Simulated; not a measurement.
# Ag2Cs2F8, r2SCAN: a self-consistent calculation at fixed positions

Program: an electronic-structure code (development build), plane waves with its own PAW datasets. The cell is a slab in vacuum. It was generated, and needn't be a real material.

## Input

Lengths are in Å, energies in eV and positions fractional. Keys for the starting density, mixing and convergence are left out.

```yaml
crystal:
  lattice:
    - [7.080342, 0.0, 0.0]
    - [-2.345182, -6.805739, 0.0]
    - [0.0, 0.0, 16.220581]
  atoms:
    - { symbol: Ag, position: [0.420573, 0.421346, 0.035777] }
    - { symbol: Ag, position: [0.934246, 0.947948, 0.039659] }
    - { symbol: Cs, position: [0.917756, 0.398575, 0.169452] }
    - { symbol: Cs, position: [0.415767, 0.900517, 0.174458] }
    - { symbol: F, position: [0.525337, 0.308976, 0.135593] }
    - { symbol: F, position: [0.174492, 0.96408, 0.036043] }
    - { symbol: F, position: [0.014105, 0.827654, 0.2206] }
    - { symbol: F, position: [0.863598, 0.632884, 0.043942] }
    - { symbol: F, position: [0.643068, 0.868333, 0.045348] }
    - { symbol: F, position: [0.79434, 0.017184, 0.221218] }
    - { symbol: F, position: [0.970177, 0.210749, 0.043515] }
    - { symbol: F, position: [0.309748, 0.514088, 0.125118] }
kpoints:
  mp_grid: { grid: [3, 3, 1], shift: [0.5, 0.5, 0.0] }
magnetization:
  spin_polarized: false
scf:
  occupations: { method: fermi_dirac }
  lower_state_search: "off"
hamiltonian:
  pseudopotentials: { kind: paw }
  xc: r2scan
basis:
  ecutwfc: 500
```

## Result

- Free energy: -33049.7413 eV per cell, -2754.1451 eV per atom (its zero depends on the PAW datasets)
- Energy extrapolated to zero smearing: -33049.6033 eV per cell
- Valence electrons: 112
- k-points at the start of the run: 5
- Spin: not polarised

Electrons near each atom are the smooth valence density's integral over a sphere (radii in Å: Ag 1.40, Cs 1.40, F 0.96). The spheres may overlap, only waves up to 11 Å⁻¹ are summed, and the values aren't ionic charges.

| Atom | Electrons |
|---|---|
| Ag 1 | 18.00 |
| Ag 2 | 19.16 |
| Cs 3 | 6.73 |
| Cs 4 | 6.70 |
| F 5 | 6.65 |
| F 6 | 6.88 |
| F 7 | 6.50 |
| F 8 | 6.63 |
| F 9 | 6.70 |
| F 10 | 6.53 |
| F 11 | 6.75 |
| F 12 | 6.72 |

Long-wave Fourier components of the smooth valence density, as the integral over the cell of the density times exp(-iG·r), in electrons:

| h k l | d, Å | Re | Im |
|---|---|---|---|
| 0 0 1 | 16.221 | 83.2 | -55.2 |
| 0 0 2 | 8.110 | 32.8 | -61.1 |
| 0 1 0 | 6.806 | 10.2 | 1.94 |
| 1 0 0 | 6.694 | 10.2 | 5.14 |
| 0 1 1 | 6.276 | 5.93 | -6.45 |
| 0 1 -1 | 6.276 | 2.51 | 5.20 |
| 1 0 1 | 6.188 | 9.52 | -3.14 |
| 1 0 -1 | 6.188 | 1.87 | 6.13 |
| 1 -1 0 | 5.812 | 31.0 | 3.30 |
| 1 -1 1 | 5.471 | 34.2 | -1.49 |
| 1 -1 -1 | 5.471 | 30.3 | 6.26 |
| 0 0 3 | 5.407 | 13.7 | -35.8 |
| 0 1 2 | 5.213 | -3.55 | -1.33 |
| 0 1 -2 | 5.213 | 0.93 | -3.22 |

This state isn't known to be the ground state.
